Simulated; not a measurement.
# Y2B4, LDA: a self-consistent calculation at fixed positions

Program: an electronic-structure code (development build), plane waves with its own PAW datasets. The cell is disordered. It was generated, and needn't be a real material.

## Input

Lengths are in Å, energies in eV and positions fractional. Keys for the starting density, mixing and convergence are left out.

```yaml
crystal:
  lattice:
    - [4.488207, -0.287211, -0.185278]
    - [-0.936294, 4.186892, 0.659563]
    - [-0.417017, -0.027148, 4.465279]
  atoms:
    - { symbol: "Y", position: [0.576017, 0.135433, 0.931898] }
    - { symbol: "Y", position: [0.211257, 0.488325, 0.245319] }
    - { symbol: B, position: [0.043194, 0.123551, 0.704881] }
    - { symbol: B, position: [0.746052, 0.52174, 0.483709] }
    - { symbol: B, position: [0.953759, 0.908745, 0.29434] }
    - { symbol: B, position: [0.822466, 0.718223, 0.84341] }
kpoints:
  mp_grid: { grid: [4, 4, 4], shift: [0.5, 0.5, 0.0] }
magnetization:
  spin_polarized: false
scf:
  occupations: { method: fermi_dirac, width: 0.0128 }
  lower_state_search: "off"
hamiltonian:
  pseudopotentials: { kind: paw }
  xc: lda
basis:
  ecutwfc: 420
```

## Result

- Free energy: -8086.2894 eV per cell, -1347.7149 eV per atom (its zero depends on the PAW datasets)
- Energy extrapolated to zero smearing: -8086.2879 eV per cell
- Valence electrons: 34
- k-points at the start of the run: 32
- Spin: not polarised

Electrons near each atom are the smooth valence density's integral over a sphere (radii in Å: Y 1.40, B 1.15). The spheres may overlap, only waves up to 11 Å⁻¹ are summed, and the values aren't ionic charges.

| Atom | Electrons |
|---|---|
| Y 1 | 9.29 |
| Y 2 | 9.26 |
| B 3 | 2.74 |
| B 4 | 2.82 |
| B 5 | 2.78 |
| B 6 | 2.84 |

Long-wave Fourier components of the smooth valence density, as its integral over the cell times exp(-iG·r), in electrons:

| h k l | d, Å | Re | Im |
|---|---|---|---|
| 0 0 1 | 4.404 | 4.88 | -2.82 |
| 1 0 0 | 4.299 | 0.11 | 0.25 |
| 0 1 0 | 4.126 | -1.74 | -4.14 |
| 1 -1 0 | 3.476 | -2.01 | 1.44 |
| 0 1 1 | 3.236 | 6.00 | 3.78 |
| 1 0 -1 | 3.228 | 1.90 | 4.57 |
| 1 -1 -1 | 3.017 | -10.5 | -0.41 |
| 1 0 1 | 2.945 | -10.6 | -1.32 |
| 0 1 -1 | 2.827 | 1.70 | -8.72 |
| 1 1 0 | 2.645 | -2.45 | 7.82 |
| 1 -1 1 | 2.510 | 0.67 | -0.99 |
| 1 1 1 | 2.298 | 1.53 | 4.19 |
| 1 1 -1 | 2.238 | -4.06 | 3.91 |
| 0 0 2 | 2.202 | -2.01 | 3.22 |

This state isn't known to be the ground state.
